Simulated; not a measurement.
# MgPt, PBEsol: a self-consistent calculation at fixed positions

Program: an electronic-structure code (development build), plane waves with its own PAW datasets. The cell is a known structure type with other elements put in, then strained and with its atoms displaced. It was generated, and needn't be a real material.

## Input

Lengths are in Å, energies in eV and positions fractional. Keys for the starting density, mixing and convergence are left out.

```yaml
crystal:
  lattice:
    - [3.200774, -0.020538, -0.02165]
    - [-0.020538, 3.206858, -0.01676]
    - [-0.02165, -0.01676, 3.213262]
  atoms:
    - { symbol: Mg, position: [0.919399, 0.076412, 0.057767] }
    - { symbol: Pt, position: [0.548292, 0.519402, 0.582899] }
kpoints:
  mp_grid: { grid: [6, 6, 6], shift: [0.0, 0.5, 0.0] }
magnetization:
  spin_polarized: false
scf:
  occupations: { method: fermi_dirac }
  lower_state_search: "off"
hamiltonian:
  pseudopotentials: { kind: paw }
  xc: pbesol
basis:
  ecutwfc: 420
```

## Result

- Free energy: -14296.9076 eV per cell, -7148.4538 eV per atom (its zero depends on the PAW datasets)
- Energy extrapolated to zero smearing: -14296.8930 eV per cell
- Valence electrons: 28
- k-points at the start of the run: 108
- Spin: not polarised

Electrons near each atom are the smooth valence density's integral over a sphere (radii in Å: Mg 1.40, Pt 1.40). The spheres may overlap, only waves up to 11 Å⁻¹ are summed, and the values aren't ionic charges.

| Atom | Electrons |
|---|---|
| Mg 1 | 9.41 |
| Pt 2 | 16.98 |

Long-wave Fourier components of the smooth valence density, as its integral over the cell times exp(-iG·r), in electrons:

| h k l | d, Å | Re | Im |
|---|---|---|---|
| 0 0 1 | 3.213 | -3.16 | 3.17 |
| 0 1 0 | 3.207 | -4.98 | -2.02 |
| 1 0 0 | 3.200 | -4.58 | 7.08 |
| 1 0 -1 | 2.283 | 11.7 | 6.43 |
| 0 1 -1 | 2.282 | 13.3 | 2.32 |
| 1 -1 0 | 2.280 | 11.1 | 3.74 |
| 0 1 1 | 2.258 | 10.3 | -9.21 |
| 1 0 1 | 2.252 | 11.3 | -4.76 |
| 1 1 0 | 2.251 | 13.2 | -3.01 |
| 1 -1 -1 | 1.861 | -4.04 | 3.50 |
| 1 1 -1 | 1.858 | -0.46 | 1.55 |
| 1 -1 1 | 1.857 | 0.22 | 6.78 |
| 1 1 1 | 1.829 | 1.97 | 2.57 |
| 0 0 2 | 1.607 | 5.66 | -6.68 |

This state isn't known to be the ground state.
